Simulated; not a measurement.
# SrRh3, a composed functional: a self-consistent calculation at fixed positions

Program: an electronic-structure code (development build), plane waves with its own PAW datasets. The cell is a known structure type with other elements put in, then strained and with its atoms displaced. It was generated, and needn't be a real material.

## Input

Lengths are in Å, energies in eV and positions fractional. Keys for the starting density, mixing and convergence are left out.

```yaml
crystal:
  lattice:
    - [4.245892, 0.063992, -0.012027]
    - [0.063992, 4.280122, -0.114237]
    - [-0.012027, -0.114237, 4.258957]
  atoms:
    - { symbol: Sr, position: [0.992644, 0.011435, 0.990144] }
    - { symbol: Rh, position: [0.984754, 0.479394, 0.468446] }
    - { symbol: Rh, position: [0.475777, 0.999853, 0.465433] }
    - { symbol: Rh, position: [0.519215, 0.465856, 0.008124] }
kpoints:
  mp_grid: { grid: [4, 4, 4], shift: [0.5, 0.5, 0.0] }
magnetization:
  spin_polarized: false
scf:
  occupations: { method: fermi_dirac, width: 0.0221 }
  lower_state_search: "off"
hamiltonian:
  pseudopotentials: { kind: paw }
  xc: { exchange: { slater: 0.79, pbe: 0.21 }, correlation: lyp }
basis:
  ecutwfc: 420
```

## Result

- Free energy: -22215.0713 eV per cell, -5553.7678 eV per atom (its zero depends on the PAW datasets)
- Energy extrapolated to zero smearing: -22215.0672 eV per cell
- Valence electrons: 61
- k-points at the start of the run: 32
- Spin: not polarised

Electrons near each atom are the smooth valence density's integral over a sphere (radii in Å: Sr 1.40, Rh 1.40). The spheres may overlap, only waves up to 11 Å⁻¹ are summed, and the values aren't ionic charges.

| Atom | Electrons |
|---|---|
| Sr 1 | 8.34 |
| Rh 2 | 15.99 |
| Rh 3 | 15.99 |
| Rh 4 | 16.01 |

Long-wave Fourier components of the smooth valence density, as its integral over the cell times exp(-iG·r), in electrons:

| h k l | d, Å | Re | Im |
|---|---|---|---|
| 0 1 0 | 4.274 | -6.39 | -5.05 |
| 0 0 1 | 4.254 | -6.24 | -5.80 |
| 1 0 0 | 4.244 | -6.60 | 1.17 |
| 0 1 -1 | 3.099 | -5.55 | -1.93 |
| 1 1 0 | 3.058 | -5.72 | -3.18 |
| 1 0 -1 | 3.011 | -5.97 | 1.07 |
| 1 0 1 | 2.998 | -6.16 | 3.10 |
| 1 -1 0 | 2.968 | -6.49 | -4.20 |
| 0 1 1 | 2.938 | -6.13 | -0.63 |
| 1 1 -1 | 2.533 | 30.7 | 0.65 |
| 1 -1 1 | 2.474 | 28.5 | 1.92 |
| 1 1 1 | 2.436 | 28.0 | 7.21 |
| 1 -1 -1 | 2.396 | 28.2 | -4.74 |
| 0 2 0 | 2.137 | 23.7 | 4.54 |

This state isn't known to be the ground state.
